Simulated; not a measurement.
# Tb4Sn4Pd, r2SCAN: a self-consistent calculation at fixed positions

Program: an electronic-structure code (development build), plane waves with its own PAW datasets. The system is an isolated atom, molecule or cluster in a periodic box.

## Input

Lengths are in Å, energies in eV and positions fractional. Keys for the starting density, mixing and convergence are left out.

```yaml
crystal:
  lattice:
    - [11.579466, 0.0, 0.0]
    - [0.0, 11.579466, 0.0]
    - [0.0, 0.0, 11.579466]
  atoms:
    - { symbol: Tb, position: [0.647248728, 0.352751272, 0.352751272] }
    - { symbol: Tb, position: [0.352751272, 0.647248728, 0.352751272] }
    - { symbol: Tb, position: [0.352751272, 0.352751272, 0.647248728] }
    - { symbol: Sn, position: [0.352751272, 0.352751272, 0.352751272] }
    - { symbol: Pd, position: [0.5, 0.5, 0.5] }
    - { symbol: Tb, position: [0.647248728, 0.647248728, 0.647248728] }
    - { symbol: Sn, position: [0.647248728, 0.647248728, 0.352751272] }
    - { symbol: Sn, position: [0.647248728, 0.352751272, 0.647248728] }
    - { symbol: Sn, position: [0.352751272, 0.647248728, 0.647248728] }
kpoints:
  mp_grid: { grid: [1, 1, 1], shift: [0.0, 0.0, 0.0] }
magnetization:
  spin_polarized: false
scf:
  occupations: { method: gaussian, width: 0.0101 }
hamiltonian:
  pseudopotentials: { kind: paw }
  xc: r2scan
basis:
  ecutwfc: 500
```

## Result

- Free energy: -70937.3577 eV per cell, -7881.9286 eV per atom (its zero depends on the PAW datasets)
- Energy extrapolated to zero smearing: -70937.3577 eV per cell
- Valence electrons: 150
- k-points at the start of the run: 1 (the crystal's symmetry wasn't imposed)
- Spin: not polarised

Electrons near each atom are the smooth valence density's integral over a sphere (radii in Å: Tb 1.40, Sn 1.40, Pd 1.40). The spheres may overlap, only waves up to 11 Å⁻¹ are summed, and the values aren't ionic charges.

| Atom | Electrons |
|---|---|
| Tb 1 | 16.71 |
| Tb 2 | 16.71 |
| Tb 3 | 16.71 |
| Sn 4 | 12.13 |
| Pd 5 | 17.31 |
| Tb 6 | 16.71 |
| Sn 7 | 12.13 |
| Sn 8 | 12.12 |
| Sn 9 | 12.12 |

Long-wave Fourier components of the smooth valence density, as its integral over the cell times exp(-iG·r), in electrons:

| h k l | d, Å | Re | Im |
|---|---|---|---|
| 0 0 1 | 11.579 | -93.8 | -0.02 |
| 0 1 0 | 11.579 | -93.7 | -0.01 |
| 1 0 0 | 11.579 | -93.7 | -0.01 |
| 0 1 1 | 8.188 | 60.9 | -0.04 |
| 0 1 -1 | 8.188 | 60.9 | 0.01 |
| 1 0 1 | 8.188 | 60.9 | -0.04 |
| 1 0 -1 | 8.188 | 60.9 | 0.01 |
| 1 1 0 | 8.188 | 60.8 | -0.02 |
| 1 -1 0 | 8.188 | 60.9 | 0.00 |
| 1 1 1 | 6.685 | -41.7 | -7.50 |
| 1 1 -1 | 6.685 | -41.7 | 7.51 |
| 1 -1 1 | 6.685 | -41.8 | 7.50 |
| 1 -1 -1 | 6.685 | -41.8 | -7.50 |
| 0 0 2 | 5.790 | -14.0 | 0.08 |

A later search on this cell and these settings reached a state 1.0 meV per atom lower, so the state above isn't the ground state.
